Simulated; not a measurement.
# Hg4Pd2N8, a composed functional: a self-consistent calculation at fixed positions

Program: an electronic-structure code (development build), plane waves with its own PAW datasets. The cell is a known structure type with other elements put in, then strained and with its atoms displaced. It was generated, and needn't be a real material.

## Input

Lengths are in Å, energies in eV and positions fractional. Keys for the starting density, mixing and convergence are left out.

```yaml
crystal:
  lattice:
    - [-0.003943, 0.116397, 5.757322]
    - [4.169918, -3.956736, 2.790855]
    - [4.149445, 3.93232, -2.796609]
  atoms:
    - { symbol: Hg, position: [0.293386, 0.870074, 0.494142] }
    - { symbol: Hg, position: [0.154776, 0.483323, 0.838858] }
    - { symbol: Hg, position: [0.666952, 0.186658, 0.512644] }
    - { symbol: Hg, position: [0.819845, 0.529221, 0.137207] }
    - { symbol: Pd, position: [0.176624, 0.992352, 0.019845] }
    - { symbol: Pd, position: [0.681135, 0.989542, 0.997144] }
    - { symbol: "N", position: [0.292107, 0.071927, 0.344947] }
    - { symbol: "N", position: [0.395174, 0.695679, 0.134451] }
    - { symbol: "N", position: [0.087614, 0.875998, 0.714844] }
    - { symbol: "N", position: [0.950683, 0.293038, 0.908596] }
    - { symbol: "N", position: [0.720136, 0.682385, 0.868754] }
    - { symbol: "N", position: [0.830893, 0.882834, 0.297598] }
    - { symbol: "N", position: [0.545059, 0.246454, 0.103571] }
    - { symbol: "N", position: [0.436473, 0.14473, 0.699268] }
kpoints:
  mp_grid: { grid: [4, 3, 3], shift: [0.0, 0.0, 0.0] }
magnetization:
  spin_polarized: false
scf:
  occupations: { method: tetrahedron }
  lower_state_search: "off"
hamiltonian:
  pseudopotentials: { kind: paw }
  xc: { exchange: rpw86, correlation: vwn5 }
basis:
  ecutwfc: 420
```

## Result

- Free energy: -73226.0183 eV per cell, -5230.4299 eV per atom (its zero depends on the PAW datasets)
- Valence electrons: 156
- k-points at the start of the run: 19
- Spin: not polarised

Electrons near each atom are the smooth valence density's integral over a sphere (radii in Å: Hg 1.40, Pd 1.40, N 1.02). The spheres may overlap, only waves up to 11 Å⁻¹ are summed, and the values aren't ionic charges.

| Atom | Electrons |
|---|---|
| Hg 1 | 19.26 |
| Hg 2 | 18.63 |
| Hg 3 | 18.60 |
| Hg 4 | 19.05 |
| Pd 5 | 18.49 |
| Pd 6 | 18.82 |
| N 7 | 5.18 |
| N 8 | 4.79 |
| N 9 | 4.74 |
| N 10 | 4.90 |
| N 11 | 4.95 |
| N 12 | 4.80 |
| N 13 | 5.02 |
| N 14 | 4.76 |

Long-wave Fourier components of the smooth valence density, as its integral over the cell times exp(-iG·r), in electrons:

| h k l | d, Å | Re | Im |
|---|---|---|---|
| 0 1 0 | 5.784 | 24.6 | -0.05 |
| 0 0 1 | 5.750 | 24.3 | 0.96 |
| 1 0 0 | 4.766 | 0.42 | -0.30 |
| 1 0 -1 | 4.735 | 2.10 | 3.01 |
| 1 1 0 | 4.729 | -3.48 | -2.52 |
| 1 1 -1 | 4.582 | -5.95 | -0.37 |
| 0 1 1 | 4.160 | -7.35 | 0.07 |
| 0 1 -1 | 4.000 | -19.5 | 8.95 |
| 1 -1 -1 | 3.141 | 33.6 | 15.5 |
| 1 1 1 | 3.127 | -37.2 | -7.40 |
| 1 -1 0 | 3.114 | -29.4 | -15.3 |
| 1 0 1 | 3.101 | 29.5 | 13.0 |
| 1 2 0 | 3.084 | 42.0 | 2.59 |
| 1 0 -2 | 3.076 | -28.5 | -5.16 |

This state isn't known to be the ground state.
